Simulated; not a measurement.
# Te2SbAg, a composed functional: a self-consistent calculation at fixed positions

Program: an electronic-structure code (development build), plane waves with its own PAW datasets. The cell is a known structure type with other elements put in, then strained and with its atoms displaced. It was generated, and needn't be a real material.

## Input

Lengths are in Å, energies in eV and positions fractional. Keys for the starting density, mixing and convergence are left out.

```yaml
crystal:
  lattice:
    - [2.089933, 3.562646, -0.04487]
    - [-2.116524, 3.577999, -0.050719]
    - [0.019131, -2.47709, 7.37754]
  atoms:
    - { symbol: Te, position: [0.214923, 0.281236, 0.733828] }
    - { symbol: Te, position: [0.745369, 0.755257, 0.267396] }
    - { symbol: Sb, position: [0.499272, 0.493592, 0.494367] }
    - { symbol: Ag, position: [0.010392, 0.99547, 0.02743] }
kpoints:
  mp_grid: { grid: [5, 5, 3], shift: [0.5, 0.0, 0.5] }
magnetization:
  spin_polarized: false
scf:
  occupations: { method: fermi_dirac }
  lower_state_search: "off"
hamiltonian:
  pseudopotentials: { kind: paw }
  xc: { exchange: slater, correlation: lda }
basis:
  ecutwfc: 420
```

## Result

- Free energy: -27448.1948 eV per cell, -6862.0487 eV per atom (its zero depends on the PAW datasets)
- Energy extrapolated to zero smearing: -27448.1781 eV per cell
- Valence electrons: 66
- k-points at the start of the run: 38
- Spin: not polarised

Electrons near each atom are the smooth valence density's integral over a sphere (radii in Å: Te 1.40, Sb 1.40, Ag 1.40). The spheres may overlap, only waves up to 11 Å⁻¹ are summed, and the values aren't ionic charges.

| Atom | Electrons |
|---|---|
| Te 1 | 14.09 |
| Te 2 | 14.16 |
| Sb 3 | 13.08 |
| Ag 4 | 17.91 |

Long-wave Fourier components of the smooth valence density, as the integral over the cell of the density times exp(-iG·r), in electrons:

| h k l | d, Å | Re | Im |
|---|---|---|---|
| 0 0 1 | 7.344 | 0.91 | -3.46 |
| 0 0 2 | 3.672 | 2.22 | -3.97 |
| 0 1 0 | 3.578 | 2.31 | 0.23 |
| 1 0 0 | 3.558 | 6.05 | -0.74 |
| 1 1 -1 | 3.538 | 5.85 | 1.83 |
| 0 1 -1 | 3.469 | 2.87 | 5.11 |
| 1 0 -1 | 3.444 | 2.74 | -1.51 |
| 1 1 0 | 3.369 | 2.66 | -0.29 |
| 1 1 -2 | 3.032 | 39.6 | 3.97 |
| 0 1 1 | 3.012 | 40.1 | -3.38 |
| 1 0 1 | 3.005 | 39.4 | -0.41 |
| 0 1 -2 | 2.826 | 7.95 | 4.13 |
| 1 0 -2 | 2.809 | 5.23 | 4.14 |
| 1 1 1 | 2.738 | 5.44 | -3.10 |

This state isn't known to be the ground state.
